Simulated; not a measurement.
# KZn4As3, PBEsol: a self-consistent calculation at fixed positions

Program: an electronic-structure code (development build), plane waves with its own PAW datasets. The cell is a known structure type with other elements put in, at an estimated volume, with no exact symmetry. It was generated, and needn't be a real material.

## Input

Lengths are in Å, energies in eV and positions fractional. Keys for the starting density, mixing and convergence are left out.

```yaml
crystal:
  lattice:
    - [3.99565362, 0.02282803, -0.00487698]
    - [0.02282803, 4.02252429, -0.00847959]
    - [-0.01233626, -0.02144999, 10.28104274]
  atoms:
    - { symbol: K, position: [0.994913, 0.060782, 0.508583] }
    - { symbol: Zn, position: [0.949213, 0.545649, 0.135622] }
    - { symbol: Zn, position: [0.524953, 0.985775, 0.150357] }
    - { symbol: Zn, position: [0.001615, 0.526002, 0.839688] }
    - { symbol: Zn, position: [0.562854, 0.029108, 0.847188] }
    - { symbol: As, position: [0.529387, 0.481268, 0.27413] }
    - { symbol: As, position: [0.493678, 0.516515, 0.714874] }
    - { symbol: As, position: [0.976977, 0.951982, 0.003105] }
kpoints:
  mp_grid: { grid: [5, 5, 2], shift: [0.0, 0.5, 0.0] }
magnetization:
  spin_polarized: false
scf:
  occupations: { method: fermi_dirac, width: 0.0151 }
  lower_state_search: "off"
hamiltonian:
  pseudopotentials: { kind: paw }
  xc: pbesol
basis:
  ecutwfc: 420
```

## Result

- Free energy: -29079.2017 eV per cell, -3634.9002 eV per atom (its zero depends on the PAW datasets)
- Energy extrapolated to zero smearing: -29079.2017 eV per cell
- Valence electrons: 102
- k-points at the start of the run: 26
- Spin: not polarised

Electrons near each atom are the smooth valence density's integral over a sphere (radii in Å: K 1.40, Zn 1.40, As 1.40). The spheres may overlap, only waves up to 11 Å⁻¹ are summed, and the values aren't ionic charges.

| Atom | Electrons |
|---|---|
| K 1 | 7.82 |
| Zn 2 | 11.81 |
| Zn 3 | 11.63 |
| Zn 4 | 11.56 |
| Zn 5 | 11.52 |
| As 6 | 14.30 |
| As 7 | 14.27 |
| As 8 | 14.61 |

Long-wave Fourier components of the smooth valence density, as its integral over the cell times exp(-iG·r), in electrons:

| h k l | d, Å | Re | Im |
|---|---|---|---|
| 0 0 1 | 10.281 | 27.9 | 1.13 |
| 0 0 2 | 5.141 | -16.9 | -3.93 |
| 0 1 0 | 4.022 | -6.29 | 4.42 |
| 1 0 0 | 3.995 | -5.31 | 11.7 |
| 0 1 -1 | 3.751 | 9.12 | 8.53 |
| 0 1 1 | 3.740 | 10.0 | 6.84 |
| 1 0 -1 | 3.727 | 7.02 | 4.35 |
| 1 0 1 | 3.721 | 13.2 | 7.75 |
| 0 0 3 | 3.427 | -16.7 | -2.81 |
| 0 1 -2 | 3.174 | 29.3 | -0.02 |
| 0 1 2 | 3.161 | 37.3 | 1.46 |
| 1 0 -2 | 3.158 | 35.1 | -2.40 |
| 1 0 2 | 3.151 | 35.6 | -0.93 |
| 1 1 0 | 2.851 | 1.56 | 7.51 |

This state isn't known to be the ground state.
